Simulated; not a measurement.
# C6NH11, r2SCAN: a self-consistent calculation at fixed positions

Program: an electronic-structure code (development build), plane waves with its own PAW datasets. The system is an isolated atom, molecule or cluster in a periodic box.

## Input

Lengths are in Å, energies in eV and positions fractional. Keys for the starting density, mixing and convergence are left out.

```yaml
crystal:
  lattice:
    - [15.386078, 0.0, 0.0]
    - [0.0, 15.929429, 0.0]
    - [0.0, 0.0, 17.135077]
  atoms:
    - { symbol: C, position: [0.570911602, 0.395234702, 0.615689565] }
    - { symbol: C, position: [0.533802546, 0.438087226, 0.56223316] }
    - { symbol: C, position: [0.49411146, 0.489236343, 0.491309474] }
    - { symbol: C, position: [0.562454681, 0.549099271, 0.46342255] }
    - { symbol: "N", position: [0.474726627, 0.422000985, 0.442000738] }
    - { symbol: C, position: [0.526357989, 0.580726468, 0.388658467] }
    - { symbol: C, position: [0.413284715, 0.529112008, 0.517506842] }
    - { symbol: H, position: [0.608388102, 0.364029732, 0.66158391] }
    - { symbol: H, position: [0.581110997, 0.587151398, 0.505122049] }
    - { symbol: H, position: [0.623114772, 0.514768685, 0.438141313] }
    - { symbol: H, position: [0.445070603, 0.454482983, 0.389971631] }
    - { symbol: H, position: [0.532942947, 0.403128491, 0.407652996] }
    - { symbol: H, position: [0.573943238, 0.635970268, 0.369117382] }
    - { symbol: H, position: [0.471587792, 0.616136175, 0.402313731] }
    - { symbol: H, position: [0.523630741, 0.546425717, 0.33841609] }
    - { symbol: H, position: [0.377042719, 0.490684014, 0.560211306] }
    - { symbol: H, position: [0.435022143, 0.594020832, 0.542752434] }
    - { symbol: H, position: [0.376885228, 0.540635612, 0.473257514] }
kpoints:
  mp_grid: { grid: [1, 1, 1], shift: [0.0, 0.0, 0.0] }
magnetization:
  spin_polarized: false
scf:
  occupations: { method: gaussian, width: 0.0707 }
  lower_state_search: "off"
hamiltonian:
  pseudopotentials: { kind: paw }
  xc: r2scan
basis:
  ecutwfc: 500
```

## Result

- Free energy: -2067.2301 eV per cell, -114.8461 eV per atom (its zero depends on the PAW datasets)
- Energy extrapolated to zero smearing: -2067.2301 eV per cell
- Valence electrons: 40
- k-points at the start of the run: 1
- Spin: not polarised

Electrons near each atom are the smooth valence density's integral over a sphere (radii in Å: C 1.06, N 1.02, H 0.66). The spheres may overlap, only waves up to 11 Å⁻¹ are summed, and the values aren't ionic charges.

| Atom | Electrons |
|---|---|
| C 1 | 4.30 |
| C 2 | 4.27 |
| C 3 | 4.95 |
| C 4 | 4.83 |
| N 5 | 5.39 |
| C 6 | 4.75 |
| C 7 | 4.80 |
| H 8 | 0.82 |
| H 9 | 1.03 |
| H 10 | 0.81 |
| H 11 | 0.81 |
| H 12 | 0.82 |
| H 13 | 0.78 |
| H 14 | 0.95 |
| H 15 | 0.97 |
| H 16 | 0.85 |
| H 17 | 0.79 |
| H 18 | 1.07 |

Long-wave Fourier components of the smooth valence density, as its integral over the cell times exp(-iG·r), in electrons:

| h k l | d, Å | Re | Im |
|---|---|---|---|
| 0 0 1 | 17.135 | -34.8 | -3.08 |
| 0 1 0 | 15.929 | -35.3 | -1.34 |
| 1 0 0 | 15.386 | -36.3 | 1.96 |
| 0 1 1 | 11.667 | 34.8 | 3.89 |
| 0 1 -1 | 11.667 | 27.0 | -1.90 |
| 1 0 1 | 11.448 | 31.0 | 2.32 |
| 1 0 -1 | 11.448 | 32.1 | -4.23 |
| 1 1 0 | 11.067 | 32.7 | 0.11 |
| 1 -1 0 | 11.067 | 31.3 | -2.54 |
| 1 1 1 | 9.296 | -31.7 | -1.79 |
| 1 1 -1 | 9.296 | -25.3 | 0.56 |
| 1 -1 1 | 9.296 | -23.8 | -3.33 |
| 1 -1 -1 | 9.296 | -31.3 | 6.38 |
| 0 0 2 | 8.568 | 22.1 | 5.01 |

This state isn't known to be the ground state.
